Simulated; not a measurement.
# Ga6Tb2, r2SCAN: a self-consistent calculation at fixed positions

Program: an electronic-structure code (development build), plane waves with its own PAW datasets. The cell is a known structure type with other elements put in, at an estimated volume. It was generated, and needn't be a real material.

## Input

Lengths are in Å, energies in eV and positions fractional. Keys for the starting density, mixing and convergence are left out.

```yaml
crystal:
  lattice:
    - [5.91630336, 0.0, 0.0]
    - [-2.95815168, 5.12367314, 0.0]
    - [0.0, 0.0, 4.42352648]
  atoms:
    - { symbol: Ga, position: [0.833, 0.666, 0.25] }
    - { symbol: Ga, position: [0.167, 0.833, 0.75] }
    - { symbol: Ga, position: [0.334, 0.167, 0.25] }
    - { symbol: Ga, position: [0.167, 0.334, 0.75] }
    - { symbol: Ga, position: [0.833, 0.167, 0.25] }
    - { symbol: Ga, position: [0.666, 0.833, 0.75] }
    - { symbol: Tb, position: [0.3333, 0.6667, 0.25] }
    - { symbol: Tb, position: [0.6666, 0.3333, 0.75] }
kpoints:
  mp_grid: { grid: [4, 4, 4], shift: [0.0, 0.0, 0.5] }
magnetization:
  spin_polarized: false
scf:
  occupations: { method: gaussian, width: 0.0288 }
  lower_state_search: standard
hamiltonian:
  pseudopotentials: { kind: paw }
  xc: r2scan
basis:
  ecutwfc: 500
```

## Result

- Free energy: -42647.1620 eV per cell, -5330.8952 eV per atom (its zero depends on the PAW datasets)
- Energy extrapolated to zero smearing: -42647.1598 eV per cell
- Valence electrons: 116
- k-points at the start of the run: 32 (the crystal's symmetry wasn't imposed)
- Spin: not polarised

Electrons near each atom are the smooth valence density's integral over a sphere (radii in Å: Ga 1.40, Tb 1.40). The spheres may overlap, only waves up to 11 Å⁻¹ are summed, and the values aren't ionic charges.

| Atom | Electrons |
|---|---|
| Ga 1 | 12.16 |
| Ga 2 | 12.16 |
| Ga 3 | 12.16 |
| Ga 4 | 12.16 |
| Ga 5 | 12.16 |
| Ga 6 | 12.16 |
| Tb 7 | 17.07 |
| Tb 8 | 17.07 |

Long-wave Fourier components of the smooth valence density, as its integral over the cell times exp(-iG·r), in electrons:

| h k l | d, Å | Re | Im |
|---|---|---|---|
| 0 1 0 | 5.124 | -4.54 | 0.00 |
| 1 0 0 | 5.124 | -4.55 | 0.00 |
| 1 -1 0 | 5.124 | -4.55 | 0.00 |
| 0 1 1 | 3.348 | 5.02 | 0.00 |
| 0 1 -1 | 3.348 | -5.02 | 0.00 |
| 1 0 1 | 3.348 | -5.01 | -0.01 |
| 1 0 -1 | 3.348 | 5.02 | 0.01 |
| 1 -1 1 | 3.348 | 5.01 | 0.01 |
| 1 -1 -1 | 3.348 | -5.02 | -0.01 |
| 1 1 0 | 2.958 | 4.75 | 0.01 |
| 1 -2 0 | 2.958 | 4.75 | 0.01 |
| 2 -1 0 | 2.958 | 4.74 | 0.01 |
| 0 2 0 | 2.562 | -34.9 | 0.00 |
| 2 0 0 | 2.562 | -34.9 | -0.01 |

This state isn't known to be the ground state.
